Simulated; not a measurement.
# Ba2YCu3O7, PBEsol: a self-consistent calculation at fixed positions

Program: an electronic-structure code (development build), plane waves with its own PAW datasets. The cell matches entry 1001452 of the Crystallography Open Database, at 0.997 times its volume per atom.

## Input

Lengths are in Å, energies in eV and positions fractional. Keys for the starting density, mixing and convergence are left out.

```yaml
crystal:
  lattice:
    - [3.8089304, 0.0, 0.0]
    - [0.0, 3.87666159, 0.0]
    - [0.0, 0.0, 11.61849645]
  atoms:
    - { symbol: Ba, position: [0.5, 0.5, 0.1826] }
    - { symbol: Ba, position: [0.5, 0.5, 0.8174] }
    - { symbol: "Y", position: [0.5, 0.5, 0.5] }
    - { symbol: Cu, position: [0.0, 0.0, 0.0] }
    - { symbol: Cu, position: [0.0, 0.0, 0.3542] }
    - { symbol: Cu, position: [0.0, 0.0, 0.6458] }
    - { symbol: O, position: [0.0, 0.0, 0.1595] }
    - { symbol: O, position: [0.0, 0.0, 0.8405] }
    - { symbol: O, position: [0.5, 0.0, 0.3773] }
    - { symbol: O, position: [0.5, 0.0, 0.6227] }
    - { symbol: O, position: [0.0, 0.5, 0.3769] }
    - { symbol: O, position: [0.0, 0.5, 0.6231] }
    - { symbol: O, position: [0.0, 0.5, 0.0] }
kpoints:
  mp_grid: { grid: [5, 5, 2], shift: [0.5, 0.0, 0.5] }
magnetization:
  spin_polarized: false
scf:
  occupations: { method: fermi_dirac, width: 0.0103 }
  lower_state_search: "off"
hamiltonian:
  pseudopotentials: { kind: paw }
  xc: pbesol
basis:
  ecutwfc: 420
```

## Result

- Free energy: -39219.3643 eV per cell, -3016.8742 eV per atom (its zero depends on the PAW datasets)
- Energy extrapolated to zero smearing: -39219.3633 eV per cell
- Valence electrons: 130
- k-points at the start of the run: 9
- Spin: not polarised

Electrons near each atom are the smooth valence density's integral over a sphere (radii in Å: Ba 1.40, Y 1.40, Cu 1.40, O 0.95). The spheres may overlap, only waves up to 11 Å⁻¹ are summed, and the values aren't ionic charges.

| Atom | Electrons |
|---|---|
| Ba 1 | 7.39 |
| Ba 2 | 7.39 |
| Y 3 | 8.97 |
| Cu 4 | 19.41 |
| Cu 5 | 19.20 |
| Cu 6 | 19.20 |
| O 7 | 5.62 |
| O 8 | 5.62 |
| O 9 | 5.67 |
| O 10 | 5.67 |
| O 11 | 5.66 |
| O 12 | 5.66 |
| O 13 | 5.59 |

Long-wave Fourier components of the smooth valence density, as its integral over the cell times exp(-iG·r), in electrons:

| h k l | d, Å | Re | Im |
|---|---|---|---|
| 0 0 1 | 11.618 | -11.4 | 0.00 |
| 0 0 2 | 5.809 | 8.84 | 0.00 |
| 0 1 0 | 3.877 | 35.8 | 0.00 |
| 0 0 3 | 3.873 | 37.3 | 0.00 |
| 1 0 0 | 3.809 | 46.1 | 0.00 |
| 0 1 1 | 3.677 | -0.53 | 0.00 |
| 0 1 -1 | 3.677 | -0.53 | 0.00 |
| 1 0 1 | 3.619 | 9.57 | 0.00 |
| 1 0 -1 | 3.619 | 9.57 | 0.00 |
| 0 1 2 | 3.225 | -1.97 | 0.00 |
| 0 1 -2 | 3.225 | -1.97 | 0.00 |
| 1 0 2 | 3.185 | 7.28 | 0.00 |
| 1 0 -2 | 3.185 | 7.28 | 0.00 |
| 0 0 4 | 2.905 | -25.1 | 0.00 |

This state isn't known to be the ground state.
